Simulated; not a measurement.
# Pt2In4Sn2Au2Mg2, PBEsol: a self-consistent calculation at fixed positions

Program: an electronic-structure code (development build), plane waves with its own PAW datasets. The cell is a stack of two films. It was generated, and needn't be a real material.

## Input

Lengths are in Å, energies in eV and positions fractional. Keys for the starting density, mixing and convergence are left out.

```yaml
crystal:
  lattice:
    - [4.359475, 0.009284, 0.017474]
    - [2.187778, 3.725759, -0.038525]
    - [0.059311, -0.185241, 14.904983]
  atoms:
    - { symbol: Pt, position: [0.932548, 0.950059, 0.121984] }
    - { symbol: Pt, position: [0.215221, 0.329248, 0.356744] }
    - { symbol: In, position: [0.240877, 0.295862, 0.183469] }
    - { symbol: In, position: [0.637631, 0.59913, 0.422177] }
    - { symbol: In, position: [0.49512, 0.638347, 0.061692] }
    - { symbol: In, position: [0.942008, 0.954758, 0.2966] }
    - { symbol: Sn, position: [0.919573, 0.868889, 0.566571] }
    - { symbol: Sn, position: [0.24792, 0.28481, 0.831709] }
    - { symbol: Au, position: [0.30183, 0.203617, 0.631585] }
    - { symbol: Au, position: [0.604672, 0.598949, 0.901115] }
    - { symbol: Mg, position: [0.588362, 0.580859, 0.703457] }
    - { symbol: Mg, position: [0.894038, 0.908697, 0.928132] }
kpoints:
  mp_grid: { grid: [5, 5, 2], shift: [0.5, 0.0, 0.5] }
magnetization:
  spin_polarized: false
scf:
  occupations: { method: fermi_dirac, width: 0.1431 }
  lower_state_search: "off"
hamiltonian:
  pseudopotentials: { kind: paw }
  xc: pbesol
basis:
  ecutwfc: 420
```

## Result

- Free energy: -88607.7446 eV per cell, -7383.9787 eV per atom (its zero depends on the PAW datasets)
- Energy extrapolated to zero smearing: -88607.6022 eV per cell
- Valence electrons: 174
- k-points at the start of the run: 25
- Spin: not polarised

Electrons near each atom are the smooth valence density's integral over a sphere (radii in Å: Pt 1.40, In 1.40, Sn 1.40, Au 1.40, Mg 1.40). The spheres may overlap, only waves up to 11 Å⁻¹ are summed, and the values aren't ionic charges.

| Atom | Electrons |
|---|---|
| Pt 1 | 17.42 |
| Pt 2 | 17.35 |
| In 3 | 11.79 |
| In 4 | 11.69 |
| In 5 | 12.02 |
| In 6 | 11.80 |
| Sn 7 | 12.37 |
| Sn 8 | 12.47 |
| Au 9 | 18.08 |
| Au 10 | 18.34 |
| Mg 11 | 9.03 |
| Mg 12 | 9.50 |

Long-wave Fourier components of the smooth valence density, as its integral over the cell times exp(-iG·r), in electrons:

| h k l | d, Å | Re | Im |
|---|---|---|---|
| 0 0 1 | 14.901 | 6.53 | -4.85 |
| 0 0 2 | 7.450 | -1.67 | 1.59 |
| 0 0 3 | 4.967 | 6.35 | 10.5 |
| 1 1 0 | 3.769 | -8.49 | 3.31 |
| 1 0 0 | 3.754 | 1.55 | -7.31 |
| 0 0 4 | 3.725 | -53.6 | 0.61 |
| 0 1 0 | 3.720 | -3.88 | -0.92 |
| 1 1 -1 | 3.659 | 6.56 | 3.73 |
| 1 0 1 | 3.657 | -7.61 | -11.6 |
| 1 1 1 | 3.649 | 34.6 | -13.6 |
| 0 1 -1 | 3.631 | 0.98 | 24.6 |
| 1 0 -1 | 3.623 | -1.51 | 32.7 |
| 0 1 1 | 3.588 | -2.23 | 4.13 |
| 1 0 2 | 3.379 | -11.8 | 13.7 |

This state isn't known to be the ground state.
